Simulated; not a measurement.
# Mn2Ga2La, LDA with spin-orbit coupling: a self-consistent calculation at fixed positions

Program: an electronic-structure code (development build), plane waves with its own PAW datasets. The cell is a known structure type with other elements put in, then strained and with its atoms displaced. It was generated, and needn't be a real material.

## Input

Lengths are in Å, energies in eV and positions fractional. Keys for the starting density, mixing and convergence are left out.

```yaml
crystal:
  lattice:
    - [0.021428, 4.083771, 0.066917]
    - [4.175065, 0.021428, -0.003909]
    - [2.103287, 1.966302, -5.342238]
  atoms:
    - { symbol: Mn, position: [0.687492, 0.294684, 0.513396], spin: 4.5, spin_axis: [0.00525, 0.99985, 0.01638] }
    - { symbol: Mn, position: [0.229252, 0.697103, 0.544758], spin: 4.5, spin_axis: [0.00525, 0.99985, 0.01638] }
    - { symbol: Ga, position: [0.368096, 0.323436, 0.250293] }
    - { symbol: Ga, position: [0.628479, 0.647711, 0.710049] }
    - { symbol: La, position: [0.979377, 0.021063, 0.991674] }
kpoints:
  mp_grid: { grid: [5, 5, 4], shift: [0.5, 0.0, 0.5] }
magnetization:
  noncollinear: true
  spin_orbit: true
scf:
  occupations: { method: fermi_dirac }
hamiltonian:
  pseudopotentials: { kind: paw_fr }
  xc: lda
basis:
  ecutwfc: 420
```

## Result

- Free energy: -21177.7724 eV per cell, -4235.5545 eV per atom (its zero depends on the PAW datasets)
- Energy extrapolated to zero smearing: -21177.6995 eV per cell
- Valence electrons: 67
- k-points at the start of the run: 100
- Spin: spinor wavefunctions
- Total spin moment of the cell: about (-0.9, 1.1, 0.2) μB

Electrons near each atom are the smooth valence density's integral over a sphere (radii in Å: Mn 1.40, Ga 1.40, La 1.40). The spheres may overlap, only waves up to 11 Å⁻¹ are summed, and the values aren't ionic charges. The spin moments are the program's own, under a smooth weight round each atom that overlaps its neighbours', so an atom can show some of a neighbour's spin and they needn't add up to the total.

| Atom | Electrons | Spin moment (x, y, z), μB |
|---|---|---|
| Mn 1 | 14.73 | 0.57, 1.28, 1.78 |
| Mn 2 | 14.79 | -1.42, -0.21, -1.57 |
| Ga 3 | 12.27 | 0.01, 0.00, 0.00 |
| Ga 4 | 12.83 | -0.02, 0.01, 0.00 |
| La 5 | 8.22 | 0.01, -0.01, -0.01 |

Long-wave Fourier components of the smooth valence density, as its integral over the cell times exp(-iG·r), in electrons:

| h k l | d, Å | Re | Im |
|---|---|---|---|
| 0 0 1 | 5.372 | -21.1 | 4.86 |
| 0 1 1 | 3.894 | -5.07 | -4.71 |
| 0 1 0 | 3.889 | -12.3 | -1.94 |
| 1 0 0 | 3.858 | -11.4 | -0.21 |
| 1 0 1 | 3.775 | -1.99 | -0.32 |
| 1 1 1 | 2.934 | 0.81 | 2.06 |
| 1 -1 0 | 2.904 | 3.16 | -4.76 |
| 1 0 -1 | 2.736 | 17.9 | -1.05 |
| 0 1 2 | 2.721 | 13.0 | 4.78 |
| 0 1 -1 | 2.715 | 26.5 | 0.47 |
| 0 0 2 | 2.686 | 4.74 | -10.6 |
| 1 0 2 | 2.650 | 10.7 | 5.03 |
| 1 1 0 | 2.599 | 16.4 | 4.81 |
| 1 -1 -1 | 2.581 | 20.2 | 7.56 |

This state isn't known to be the ground state.
